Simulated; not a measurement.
# Na3N3O3Mo, r2SCAN: a self-consistent calculation at fixed positions

Program: an electronic-structure code (development build), plane waves with its own PAW datasets. The cell is a known structure type with other elements put in, at an estimated volume. It was generated, and needn't be a real material.

## Input

Lengths are in Å, energies in eV and positions fractional. Keys for the starting density, mixing and convergence are left out.

```yaml
crystal:
  lattice:
    - [0.0, -3.168959, 4.55895]
    - [2.677652, -1.694841, -4.55895]
    - [5.756223, 0.0, 0.0]
  atoms:
    - { symbol: Na, position: [0.2275, 0.455, 0.3175] }
    - { symbol: "N", position: [0.8246, 0.9566, 0.6908] }
    - { symbol: "N", position: [0.3526, 0.1772, 0.6908] }
    - { symbol: "N", position: [0.132, 0.4846, 0.6908] }
    - { symbol: O, position: [0.2542, 0.1548, 0.1533] }
    - { symbol: O, position: [0.6919, 0.9461, 0.1533] }
    - { symbol: O, position: [0.9006, 0.5925, 0.1533] }
    - { symbol: Mo, position: [0.0, 0.0, 0.0] }
    - { symbol: Na, position: [0.7349, 0.4698, 0.7953] }
    - { symbol: Na, position: [0.51, 0.02, 0.47] }
kpoints:
  mp_grid: { grid: [4, 5, 4], shift: [0.0, 0.5, 0.0] }
magnetization:
  spin_polarized: false
scf:
  occupations: { method: fermi_dirac, width: 0.0664 }
  lower_state_search: "off"
hamiltonian:
  pseudopotentials: { kind: paw }
  xc: r2scan
basis:
  ecutwfc: 500
```

## Result

- Free energy: -12286.4216 eV per cell, -1228.6422 eV per atom (its zero depends on the PAW datasets)
- Energy extrapolated to zero smearing: -12286.4118 eV per cell
- Valence electrons: 74
- k-points at the start of the run: 42
- Spin: not polarised

Electrons near each atom are the smooth valence density's integral over a sphere (radii in Å: Na 1.40, N 1.02, O 0.95, Mo 1.40). The spheres may overlap, only waves up to 11 Å⁻¹ are summed, and the values aren't ionic charges.

| Atom | Electrons |
|---|---|
| Na 1 | 8.56 |
| N 2 | 4.48 |
| N 3 | 4.48 |
| N 4 | 4.48 |
| O 5 | 5.78 |
| O 6 | 5.78 |
| O 7 | 5.78 |
| Mo 8 | 14.61 |
| Na 9 | 8.50 |
| Na 10 | 8.61 |

Long-wave Fourier components of the smooth valence density, as its integral over the cell times exp(-iG·r), in electrons:

| h k l | d, Å | Re | Im |
|---|---|---|---|
| 0 0 1 | 4.781 | 6.48 | -2.65 |
| 1 0 0 | 4.559 | 7.50 | 0.58 |
| 1 -1 0 | 4.559 | 7.50 | -0.58 |
| 0 1 1 | 4.559 | 7.50 | -0.58 |
| 1 0 1 | 3.994 | 7.62 | 7.06 |
| 1 -1 -1 | 3.994 | 7.62 | -7.06 |
| 0 1 0 | 3.994 | 7.62 | -7.06 |
| 1 -1 1 | 2.874 | 21.9 | -6.27 |
| 0 1 2 | 2.874 | 21.9 | -6.27 |
| 1 0 -1 | 2.874 | 21.9 | 6.27 |
| 2 -1 0 | 2.776 | 17.2 | -2.58 |
| 1 1 1 | 2.776 | 17.2 | 2.58 |
| 1 -2 -1 | 2.776 | 17.2 | 2.58 |
| 1 -1 -2 | 2.463 | 0.40 | 4.48 |

This state isn't known to be the ground state.
